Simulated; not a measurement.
# P4K4Pd2, PBE: a self-consistent calculation at fixed positions

Program: an electronic-structure code (development build), plane waves with its own PAW datasets. The cell is strained, with displaced atoms. It was generated, and needn't be a real material.

## Input

Lengths are in Å, energies in eV and positions fractional. Keys for the starting density, mixing and convergence are left out.

```yaml
crystal:
  lattice:
    - [6.272289, 0.081481, 0.160966]
    - [3.047048, -6.670531, -0.064302]
    - [-0.149441, -0.122929, -5.958806]
  atoms:
    - { symbol: P, position: [0.272873, 0.768936, 0.750716] }
    - { symbol: P, position: [0.718151, 0.217475, 0.221172] }
    - { symbol: P, position: [0.040148, 0.234734, 0.233474] }
    - { symbol: P, position: [0.966904, 0.765575, 0.757226] }
    - { symbol: K, position: [0.414553, 0.157365, 0.759415] }
    - { symbol: K, position: [0.556126, 0.855802, 0.254192] }
    - { symbol: Pd, position: [0.04806, 0.984828, 0.001309] }
    - { symbol: Pd, position: [0.002233, 0.007368, 0.512954] }
    - { symbol: K, position: [0.747559, 0.547771, 0.75424] }
    - { symbol: K, position: [0.297802, 0.419099, 0.239683] }
kpoints:
  mp_grid: { grid: [3, 3, 3], shift: [0.0, 0.0, 0.5] }
magnetization:
  spin_polarized: false
scf:
  occupations: { method: gaussian, width: 0.0274 }
  lower_state_search: "off"
hamiltonian:
  pseudopotentials: { kind: paw }
  xc: pbe
basis:
  ecutwfc: 420
```

## Result

- Free energy: -23120.8011 eV per cell, -2312.0801 eV per atom (its zero depends on the PAW datasets)
- Energy extrapolated to zero smearing: -23120.8011 eV per cell
- Valence electrons: 92
- k-points at the start of the run: 14
- Spin: not polarised

Electrons near each atom are the smooth valence density's integral over a sphere (radii in Å: P 1.39, K 1.40, Pd 1.40). The spheres may overlap, only waves up to 11 Å⁻¹ are summed, and the values aren't ionic charges.

| Atom | Electrons |
|---|---|
| P 1 | 5.25 |
| P 2 | 4.88 |
| P 3 | 5.01 |
| P 4 | 5.17 |
| K 5 | 7.85 |
| K 6 | 7.85 |
| Pd 7 | 17.60 |
| Pd 8 | 17.56 |
| K 9 | 8.02 |
| K 10 | 8.11 |

Long-wave Fourier components of the smooth valence density, as its integral over the cell times exp(-iG·r), in electrons:

| h k l | d, Å | Re | Im |
|---|---|---|---|
| 0 1 0 | 6.705 | 29.8 | -1.03 |
| 0 0 1 | 5.949 | 2.34 | 1.21 |
| 1 0 0 | 5.731 | 21.8 | -6.04 |
| 1 1 0 | 5.623 | 21.1 | -4.20 |
| 0 1 1 | 4.544 | -7.66 | 0.50 |
| 0 1 -1 | 4.362 | 6.66 | 0.87 |
| 1 0 -1 | 4.264 | 1.98 | -7.70 |
| 1 1 -1 | 4.144 | -2.51 | -2.15 |
| 1 1 1 | 4.032 | 2.31 | -0.92 |
| 1 0 1 | 4.003 | -3.28 | -0.50 |
| 1 -1 0 | 3.682 | 26.0 | -6.59 |
| 1 2 0 | 3.597 | 29.1 | -2.00 |
| 0 2 0 | 3.353 | 20.3 | 2.76 |
| 1 -1 -1 | 3.224 | -23.8 | -5.49 |

This state isn't known to be the ground state.
